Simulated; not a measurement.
# NaBeH3, PBE: a self-consistent calculation at fixed positions

Program: an electronic-structure code (development build), plane waves with its own PAW datasets. The cell is strained, with displaced atoms. It was generated, and needn't be a real material.

## Input

Lengths are in Å, energies in eV and positions fractional. Keys for the starting density, mixing and convergence are left out.

```yaml
crystal:
  lattice:
    - [3.33832, -0.029824, 0.014114]
    - [-0.029824, 3.205898, -0.031243]
    - [0.014114, -0.031243, 3.272027]
  atoms:
    - { symbol: Na, position: [0.462936, 0.488389, 0.497236] }
    - { symbol: Be, position: [0.00735, 0.990009, 0.017047] }
    - { symbol: H, position: [0.973184, 0.992595, 0.505899] }
    - { symbol: H, position: [0.495324, 0.98413, 0.993143] }
    - { symbol: H, position: [0.013453, 0.481877, 0.007391] }
kpoints:
  mp_grid: { grid: [5, 6, 6], shift: [0.5, 0.0, 0.5] }
magnetization:
  spin_polarized: false
scf:
  occupations: { method: fermi_dirac }
  lower_state_search: "off"
hamiltonian:
  pseudopotentials: { kind: paw }
  xc: pbe
basis:
  ecutwfc: 420
```

## Result

- Free energy: -1626.9613 eV per cell, -325.3923 eV per atom (its zero depends on the PAW datasets)
- Energy extrapolated to zero smearing: -1626.9613 eV per cell
- Valence electrons: 14
- k-points at the start of the run: 90
- Spin: not polarised

Electrons near each atom are the smooth valence density's integral over a sphere (radii in Å: Na 1.40, Be 1.31, H 0.66). The spheres may overlap, only waves up to 11 Å⁻¹ are summed, and the values aren't ionic charges.

| Atom | Electrons |
|---|---|
| Na 1 | 8.50 |
| Be 2 | 2.23 |
| H 3 | 0.72 |
| H 4 | 0.71 |
| H 5 | 0.73 |

Long-wave Fourier components of the smooth valence density, as its integral over the cell times exp(-iG·r), in electrons:

| h k l | d, Å | Re | Im |
|---|---|---|---|
| 1 0 0 | 3.338 | -5.27 | -1.62 |
| 0 0 1 | 3.272 | -5.43 | -0.18 |
| 0 1 0 | 3.205 | -5.40 | -0.44 |
| 1 0 1 | 2.346 | 5.31 | 1.20 |
| 1 -1 0 | 2.333 | 5.40 | 1.14 |
| 1 0 -1 | 2.327 | 5.33 | 1.13 |
| 0 1 -1 | 2.312 | 5.42 | 0.25 |
| 1 1 0 | 2.291 | 5.12 | 1.76 |
| 0 1 1 | 2.268 | 5.32 | 0.53 |
| 1 -1 1 | 1.917 | -6.44 | -0.84 |
| 1 1 -1 | 1.884 | -6.20 | -1.64 |
| 1 -1 -1 | 1.882 | -6.36 | -0.67 |
| 1 1 1 | 1.870 | -6.10 | -1.77 |
| 2 0 0 | 1.669 | 5.07 | 2.11 |

This state isn't known to be the ground state.
